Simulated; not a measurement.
# Bi2CO5, a composed functional: a self-consistent calculation at fixed positions

Program: an electronic-structure code (development build), plane waves with its own PAW datasets. The cell matches entry 9004677 of the Crystallography Open Database, at 0.971 times its volume per atom.

## Input

Lengths are in Å, energies in eV and positions fractional. Keys for the starting density, mixing and convergence are left out.

```yaml
crystal:
  lattice:
    - [0.0, 3.823813, 0.0]
    - [3.826784, 0.0, 0.0]
    - [1.913392, 1.911907, -6.769892]
  atoms:
    - { symbol: Bi, position: [0.0, 0.0, 0.0] }
    - { symbol: Bi, position: [0.68433, 0.68433, 0.63134] }
    - { symbol: C, position: [0.338, 0.338, 0.324] }
    - { symbol: O, position: [0.604, 0.104, 0.792] }
    - { symbol: O, position: [0.102, 0.602, 0.796] }
    - { symbol: O, position: [0.591, 0.305, 0.39] }
    - { symbol: O, position: [0.019, 0.305, 0.39] }
    - { symbol: O, position: [0.443, 0.443, 0.114] }
kpoints:
  mp_grid: { grid: [3, 3, 2], shift: [0, 0, 0] }
magnetization:
  spin_polarized: false
scf:
  occupations: { method: fermi_dirac }
hamiltonian:
  pseudopotentials: { kind: paw }
  xc: { exchange: pbesol, correlation: pbesol, exx: { coeff: 0.439 } }
basis:
  ecutwfc: 420
```

## Result

The hybrid ran on the mesh above. Its free energy and density were then corrected to a 5×5×3 mesh, by adding the change that a PBEsol run showed between the two meshes.

- Free energy: -27698.1751 eV per cell, -3462.2719 eV per atom (its zero depends on the PAW datasets)
- Valence electrons: 64
- k-points at the start of the run: 10
- Spin: not polarised

Electrons near each atom are the smooth valence density's integral over a sphere (radii in Å: Bi 1.40, C 1.06, O 0.95). The spheres may overlap, only waves up to 11 Å⁻¹ are summed, and the values aren't ionic charges.

| Atom | Electrons |
|---|---|
| Bi 1 | 12.41 |
| Bi 2 | 12.72 |
| C 3 | 6.53 |
| O 4 | 5.76 |
| O 5 | 5.76 |
| O 6 | 6.30 |
| O 7 | 6.30 |
| O 8 | 5.83 |

Long-wave Fourier components of the smooth valence density, as its integral over the cell times exp(-iG·r), in electrons:

| h k l | d, Å | Re | Im |
|---|---|---|---|
| 0 0 1 | 6.770 | 1.15 | 6.28 |
| 0 1 0 | 3.683 | -3.94 | -4.87 |
| 0 1 1 | 3.683 | -3.94 | 4.87 |
| 1 0 1 | 3.680 | 0.38 | -6.97 |
| 1 0 0 | 3.680 | 0.38 | 6.97 |
| 0 0 2 | 3.385 | 1.12 | 2.77 |
| 0 1 2 | 2.919 | 22.1 | 1.99 |
| 0 1 -1 | 2.919 | 22.1 | -1.99 |
| 1 0 2 | 2.917 | 13.0 | 7.60 |
| 1 0 -1 | 2.917 | 13.0 | -7.60 |
| 1 1 1 | 2.705 | 9.67 | 0.00 |
| 1 -1 0 | 2.705 | 9.67 | 0.00 |
| 1 1 0 | 2.512 | 3.35 | 5.93 |
| 1 1 2 | 2.512 | 3.35 | -5.93 |

This state isn't known to be the ground state.
